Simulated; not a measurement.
# Ag2Nd2, PBE: a self-consistent calculation at fixed positions

Program: an electronic-structure code (development build), plane waves with its own PAW datasets. The cell matches entry 1509479 of the Crystallography Open Database, at 0.977 times its volume per atom.

## Input

Lengths are in Å, energies in eV and positions fractional. Keys for the starting density, mixing and convergence are left out.

```yaml
crystal:
  lattice:
    - [3.70132764, 0.0, 3.70132764]
    - [0.0, 3.70132764, 0.0]
    - [3.70132764, 0.0, -3.70132764]
  atoms:
    - { symbol: Ag, position: [0.0, 0.0, 0.0], spin: 0.0 }
    - { symbol: Ag, position: [0.5, 0.0, 0.5], spin: 0.0 }
    - { symbol: Nd, position: [0.0, 0.5, 0.5], spin: 3.0 }
    - { symbol: Nd, position: [0.5, 0.5, 0.0], spin: 3.0 }
kpoints:
  mp_grid: { grid: [4, 5, 4], shift: [0.5, 0.5, 0.5] }
magnetization:
  spin_polarized: true
scf:
  occupations: { method: fermi_dirac }
hamiltonian:
  pseudopotentials: { kind: paw }
  xc: pbe
basis:
  ecutwfc: 420
```

## Result

- Free energy: -29844.1357 eV per cell, -7461.0339 eV per atom (its zero depends on the PAW datasets)
- Energy extrapolated to zero smearing: -29843.9451 eV per cell
- Valence electrons: 66
- k-points at the start of the run: 40 (the crystal's symmetry wasn't imposed)
- Spin: collinear
- Total spin moment of the cell: about 7.6 μB

Electrons near each atom are the smooth valence density's integral over a sphere (radii in Å: Ag 1.40, Nd 1.40). The spheres may overlap, only waves up to 11 Å⁻¹ are summed, and the values aren't ionic charges. The spin moments are the program's own, from other spheres that don't overlap.

| Atom | Electrons | Spin moment, μB |
|---|---|---|
| Ag 1 | 18.12 | 0.05 |
| Ag 2 | 18.12 | 0.05 |
| Nd 3 | 11.58 | 3.49 |
| Nd 4 | 11.58 | 3.49 |

Long-wave Fourier components of the smooth valence density, as its integral over the cell times exp(-iG·r), in electrons:

| h k l | d, Å | Re | Im |
|---|---|---|---|
| 0 1 0 | 3.701 | 12.4 | 0.00 |
| 1 0 1 | 3.701 | 12.4 | 0.00 |
| 1 0 -1 | 3.701 | 12.4 | 0.00 |
| 0 0 2 | 2.617 | 33.5 | 0.00 |
| 1 1 1 | 2.617 | 33.5 | 0.00 |
| 1 1 -1 | 2.617 | 33.5 | 0.00 |
| 1 -1 1 | 2.617 | 33.5 | 0.00 |
| 1 -1 -1 | 2.617 | 33.5 | 0.00 |
| 2 0 0 | 2.617 | 33.5 | 0.00 |
| 0 1 2 | 2.137 | 10.3 | 0.00 |
| 0 1 -2 | 2.137 | 10.3 | 0.00 |
| 2 1 0 | 2.137 | 10.3 | 0.00 |
| 2 -1 0 | 2.137 | 10.3 | 0.00 |
| 0 2 0 | 1.851 | 20.0 | 0.00 |

This state isn't known to be the ground state. An open f shell has many self-consistent states, and a run often ends in a higher one.
